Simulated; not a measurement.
# Fe2ReO6Mg, a composed functional: a self-consistent calculation at fixed positions

Program: an electronic-structure code (development build), plane waves with its own PAW datasets. The cell is a known structure type with other elements put in, then strained and with its atoms displaced. It was generated, and needn't be a real material.

## Input

Lengths are in Å, energies in eV and positions fractional. Keys for the starting density, mixing and convergence are left out.

```yaml
crystal:
  lattice:
    - [-0.013154, 3.499101, 3.563386]
    - [3.438104, -0.001999, 3.552231]
    - [3.419553, 3.469394, 0.016552]
  atoms:
    - { symbol: Fe, position: [0.263143, 0.249251, 0.256845] }
    - { symbol: Fe, position: [0.74791, 0.757207, 0.762007] }
    - { symbol: Re, position: [0.978518, 0.981968, 0.009252] }
    - { symbol: O, position: [0.75848, 0.251795, 0.236538] }
    - { symbol: O, position: [0.240052, 0.783394, 0.227335] }
    - { symbol: O, position: [0.260681, 0.744025, 0.760091] }
    - { symbol: O, position: [0.749081, 0.233939, 0.768432] }
    - { symbol: O, position: [0.270331, 0.217593, 0.723042] }
    - { symbol: O, position: [0.737003, 0.749178, 0.264815] }
    - { symbol: Mg, position: [0.490413, 0.496832, 0.510196] }
kpoints:
  mp_grid: { grid: [5, 5, 5], shift: [0.5, 0.5, 0.0] }
magnetization:
  spin_polarized: false
scf:
  occupations: { method: fermi_dirac }
  lower_state_search: "off"
hamiltonian:
  pseudopotentials: { kind: paw }
  xc:
    exchange: { pbe: { weight: 1.0, kappa: 0.524, mu: 0.1314 } }
    correlation: lyp
basis:
  ecutwfc: 420
```

## Result

- Free energy: -24866.9234 eV per cell, -2486.6923 eV per atom (its zero depends on the PAW datasets)
- Energy extrapolated to zero smearing: -24866.6383 eV per cell
- Valence electrons: 93
- k-points at the start of the run: 63
- Spin: not polarised

Electrons near each atom are the smooth valence density's integral over a sphere (radii in Å: Fe 1.40, Re 1.40, O 0.95, Mg 1.40). The spheres may overlap, only waves up to 11 Å⁻¹ are summed, and the values aren't ionic charges.

| Atom | Electrons |
|---|---|
| Fe 1 | 15.20 |
| Fe 2 | 15.18 |
| Re 3 | 17.99 |
| O 4 | 5.99 |
| O 5 | 6.01 |
| O 6 | 6.06 |
| O 7 | 6.09 |
| O 8 | 5.86 |
| O 9 | 6.03 |
| Mg 10 | 12.81 |

Long-wave Fourier components of the smooth valence density, as its integral over the cell times exp(-iG·r), in electrons:

| h k l | d, Å | Re | Im |
|---|---|---|---|
| 1 0 0 | 4.050 | -0.04 | 0.93 |
| 0 1 0 | 4.033 | 5.06 | 0.98 |
| 1 1 1 | 4.029 | 3.99 | 1.86 |
| 0 0 1 | 4.004 | 3.24 | -0.11 |
| 1 1 0 | 3.549 | 1.77 | 2.86 |
| 1 0 1 | 3.485 | 2.22 | 2.22 |
| 0 1 1 | 3.435 | 1.67 | 2.84 |
| 2 1 1 | 2.497 | 25.0 | -2.16 |
| 0 1 -1 | 2.477 | 25.7 | 2.48 |
| 1 2 1 | 2.470 | 25.2 | -2.55 |
| 1 0 -1 | 2.466 | 25.4 | 3.74 |
| 1 -1 0 | 2.458 | 25.2 | -0.94 |
| 1 1 2 | 2.435 | 24.5 | -1.66 |
| 2 1 0 | 2.136 | 0.27 | 1.03 |

This state isn't known to be the ground state.
